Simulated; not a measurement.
# Sc2In2Ag3Pd, PBE: a self-consistent calculation at fixed positions

Program: an electronic-structure code (development build), plane waves with its own PAW datasets. The cell is a crystal's, with a point defect. It was generated, and needn't be a real material.

## Input

Lengths are in Å, energies in eV and positions fractional. Keys for the starting density, mixing and convergence are left out.

```yaml
crystal:
  lattice:
    - [-3.180905, 0.092614, 3.242284]
    - [3.17347, -0.02542, 3.234849]
    - [-0.118034, 6.811187, 0.067193]
  atoms:
    - { symbol: Sc, position: [0.97619, 0.995314, 0.498941] }
    - { symbol: Sc, position: [0.526855, 0.496551, 0.991042] }
    - { symbol: In, position: [0.98328, 0.039397, 0.008787] }
    - { symbol: In, position: [0.527626, 0.497992, 0.50457] }
    - { symbol: Ag, position: [0.989496, 0.476983, 0.226868] }
    - { symbol: Ag, position: [0.496811, 0.011615, 0.776687] }
    - { symbol: Ag, position: [0.01539, 0.494674, 0.739287] }
    - { symbol: Pd, position: [0.472102, 0.978156, 0.251044] }
kpoints:
  mp_grid: { grid: [4, 4, 3], shift: [0.0, 0.5, 0.5] }
magnetization:
  spin_polarized: false
scf:
  occupations: { method: fermi_dirac, width: 0.0188 }
  lower_state_search: "off"
hamiltonian:
  pseudopotentials: { kind: paw }
  xc: pbe
basis:
  ecutwfc: 420
```

## Result

- Free energy: -45213.9197 eV per cell, -5651.7400 eV per atom (its zero depends on the PAW datasets)
- Energy extrapolated to zero smearing: -45213.9145 eV per cell
- Valence electrons: 123
- k-points at the start of the run: 24
- Spin: not polarised

Electrons near each atom are the smooth valence density's integral over a sphere (radii in Å: Sc 1.40, In 1.40, Ag 1.40, Pd 1.40). The spheres may overlap, only waves up to 11 Å⁻¹ are summed, and the values aren't ionic charges.

| Atom | Electrons |
|---|---|
| Sc 1 | 9.61 |
| Sc 2 | 9.72 |
| In 3 | 11.78 |
| In 4 | 11.65 |
| Ag 5 | 18.32 |
| Ag 6 | 18.29 |
| Ag 7 | 18.30 |
| Pd 8 | 17.37 |

Long-wave Fourier components of the smooth valence density, as its integral over the cell times exp(-iG·r), in electrons:

| h k l | d, Å | Re | Im |
|---|---|---|---|
| 0 0 1 | 6.807 | 4.12 | 1.01 |
| 1 0 0 | 4.539 | 1.13 | 2.06 |
| 0 1 0 | 4.530 | -1.24 | -4.42 |
| 1 0 1 | 3.847 | 2.07 | -2.33 |
| 0 1 -1 | 3.792 | 2.77 | -2.27 |
| 0 1 1 | 3.752 | 5.18 | -3.60 |
| 1 0 -1 | 3.709 | 1.64 | 1.78 |
| 0 0 2 | 3.403 | -21.8 | -1.62 |
| 1 1 0 | 3.238 | -22.1 | -7.30 |
| 1 -1 0 | 3.176 | -23.1 | 1.87 |
| 1 1 1 | 2.947 | -10.4 | -3.74 |
| 1 -1 1 | 2.918 | -3.03 | 1.22 |
| 1 1 -1 | 2.901 | 4.61 | -0.59 |
| 1 -1 -1 | 2.839 | -3.59 | 2.45 |

This state isn't known to be the ground state.
